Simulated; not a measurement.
# Cl6CdPd, r2SCAN: a self-consistent calculation at fixed positions

Program: an electronic-structure code (development build), plane waves with its own PAW datasets. The cell is a known structure type with other elements put in, at an estimated volume. It was generated, and needn't be a real material.

## Input

Lengths are in Å, energies in eV and positions fractional. Keys for the starting density, mixing and convergence are left out.

```yaml
crystal:
  lattice:
    - [6.362338, 0.0, 0.0]
    - [-3.181169, 5.509948, 0.0]
    - [-3.181169, 1.836649, 6.007487]
  atoms:
    - { symbol: Cl, position: [0.25, 0.083, 0.751] }
    - { symbol: Cl, position: [0.917, 0.416, 0.751] }
    - { symbol: Cl, position: [0.584, 0.75, 0.751] }
    - { symbol: Cl, position: [0.75, 0.917, 0.249] }
    - { symbol: Cl, position: [0.083, 0.584, 0.249] }
    - { symbol: Cl, position: [0.416, 0.25, 0.249] }
    - { symbol: Cd, position: [0.5, 0.5, 0.5] }
    - { symbol: Pd, position: [0.0, 0.0, 0.0] }
kpoints:
  mp_grid: { grid: [4, 4, 3], shift: [0.0, 0.0, 0.0] }
magnetization:
  spin_polarized: false
scf:
  occupations: { method: fermi_dirac }
  lower_state_search: "off"
hamiltonian:
  pseudopotentials: { kind: paw }
  xc: r2scan
basis:
  ecutwfc: 500
```

## Result

- Free energy: -21759.8564 eV per cell, -2719.9821 eV per atom (its zero depends on the PAW datasets)
- Energy extrapolated to zero smearing: -21759.8143 eV per cell
- Valence electrons: 80
- k-points at the start of the run: 26
- Spin: not polarised

Electrons near each atom are the smooth valence density's integral over a sphere (radii in Å: Cl 1.28, Cd 1.40, Pd 1.40). The spheres may overlap, only waves up to 11 Å⁻¹ are summed, and the values aren't ionic charges.

| Atom | Electrons |
|---|---|
| Cl 1 | 6.09 |
| Cl 2 | 6.09 |
| Cl 3 | 6.09 |
| Cl 4 | 6.09 |
| Cl 5 | 6.09 |
| Cl 6 | 6.09 |
| Cd 7 | 18.58 |
| Pd 8 | 16.75 |

Long-wave Fourier components of the smooth valence density, as its integral over the cell times exp(-iG·r), in electrons:

| h k l | d, Å | Re | Im |
|---|---|---|---|
| 0 0 1 | 6.008 | -1.66 | 0.00 |
| 1 0 0 | 5.269 | -1.90 | 0.00 |
| 1 -1 -1 | 5.269 | -1.90 | 0.00 |
| 0 1 0 | 5.269 | -1.90 | 0.00 |
| 1 0 -1 | 4.701 | 31.0 | 0.00 |
| 0 1 1 | 4.701 | 31.0 | 0.00 |
| 1 -1 0 | 4.701 | 31.0 | 0.00 |
| 1 0 1 | 3.488 | 27.1 | 0.00 |
| 1 -1 -2 | 3.488 | 27.1 | 0.00 |
| 0 1 -1 | 3.488 | 27.1 | 0.00 |
| 2 -1 -1 | 3.181 | 14.7 | 0.00 |
| 1 1 0 | 3.181 | 14.7 | 0.00 |
| 1 -2 -1 | 3.181 | 14.7 | 0.00 |
| 0 1 2 | 3.016 | -2.01 | 0.00 |

This state isn't known to be the ground state.
